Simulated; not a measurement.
# F6Cr2K2, PBE: a self-consistent calculation at fixed positions

Program: an electronic-structure code (development build), plane waves with its own PAW datasets. The cell is strained, with displaced atoms. It was generated, and needn't be a real material.

## Input

Lengths are in Å, energies in eV and positions fractional. Keys for the starting density, mixing and convergence are left out.

```yaml
crystal:
  lattice:
    - [-0.492141, 6.08484, 0.10132]
    - [2.592268, 3.053668, 4.247465]
    - [2.799112, 2.917783, -4.286681]
  atoms:
    - { symbol: F, position: [0.967999, 0.232749, 0.234439] }
    - { symbol: F, position: [0.035141, 0.759701, 0.750143] }
    - { symbol: F, position: [0.500625, 0.221704, 0.768131] }
    - { symbol: F, position: [0.501607, 0.770966, 0.23067] }
    - { symbol: F, position: [0.439549, 0.288597, 0.288691] }
    - { symbol: F, position: [0.553401, 0.729512, 0.721184] }
    - { symbol: Cr, position: [0.507044, 0.4953, 0.494095] }
    - { symbol: K, position: [0.988102, 0.264122, 0.750003] }
    - { symbol: K, position: [0.004614, 0.738779, 0.260088] }
    - { symbol: Cr, position: [0.48277, 0.013257, 0.997527] }
kpoints:
  mp_grid: { grid: [4, 4, 4], shift: [0.0, 0.0, 0.0] }
magnetization:
  spin_polarized: false
scf:
  occupations: { method: tetrahedron }
  lower_state_search: "off"
hamiltonian:
  pseudopotentials: { kind: paw }
  xc: pbe
basis:
  ecutwfc: 420
```

## Result

- Free energy: -14684.3490 eV per cell, -1468.4349 eV per atom (its zero depends on the PAW datasets)
- Valence electrons: 88
- k-points at the start of the run: 36
- Spin: not polarised

Electrons near each atom are the smooth valence density's integral over a sphere (radii in Å: F 0.96, Cr 1.40, K 1.40). The spheres may overlap, only waves up to 11 Å⁻¹ are summed, and the values aren't ionic charges.

| Atom | Electrons |
|---|---|
| F 1 | 6.69 |
| F 2 | 6.67 |
| F 3 | 6.72 |
| F 4 | 6.69 |
| F 5 | 6.72 |
| F 6 | 6.72 |
| Cr 7 | 13.28 |
| K 8 | 7.82 |
| K 9 | 7.82 |
| Cr 10 | 13.49 |

Long-wave Fourier components of the smooth valence density, as its integral over the cell times exp(-iG·r), in electrons:

| h k l | d, Å | Re | Im |
|---|---|---|---|
| 1 1 0 | 5.017 | -0.84 | -0.37 |
| 0 0 1 | 4.929 | -1.00 | -0.12 |
| 1 0 1 | 4.878 | -1.06 | -1.31 |
| 0 1 0 | 4.725 | -0.41 | -1.04 |
| 1 0 0 | 4.438 | -21.4 | -0.73 |
| 0 1 -1 | 4.262 | 22.3 | -2.34 |
| 1 1 1 | 4.020 | -20.8 | -2.69 |
| 1 1 -1 | 3.164 | -18.5 | -0.29 |
| 2 1 1 | 3.036 | 20.1 | 1.37 |
| 1 -1 1 | 2.991 | -17.3 | -2.21 |
| 1 0 2 | 2.941 | -17.1 | -2.50 |
| 0 1 1 | 2.925 | 18.3 | -0.03 |
| 1 2 0 | 2.908 | -17.1 | -0.61 |
| 2 1 0 | 2.709 | 12.1 | 1.68 |

This state isn't known to be the ground state.
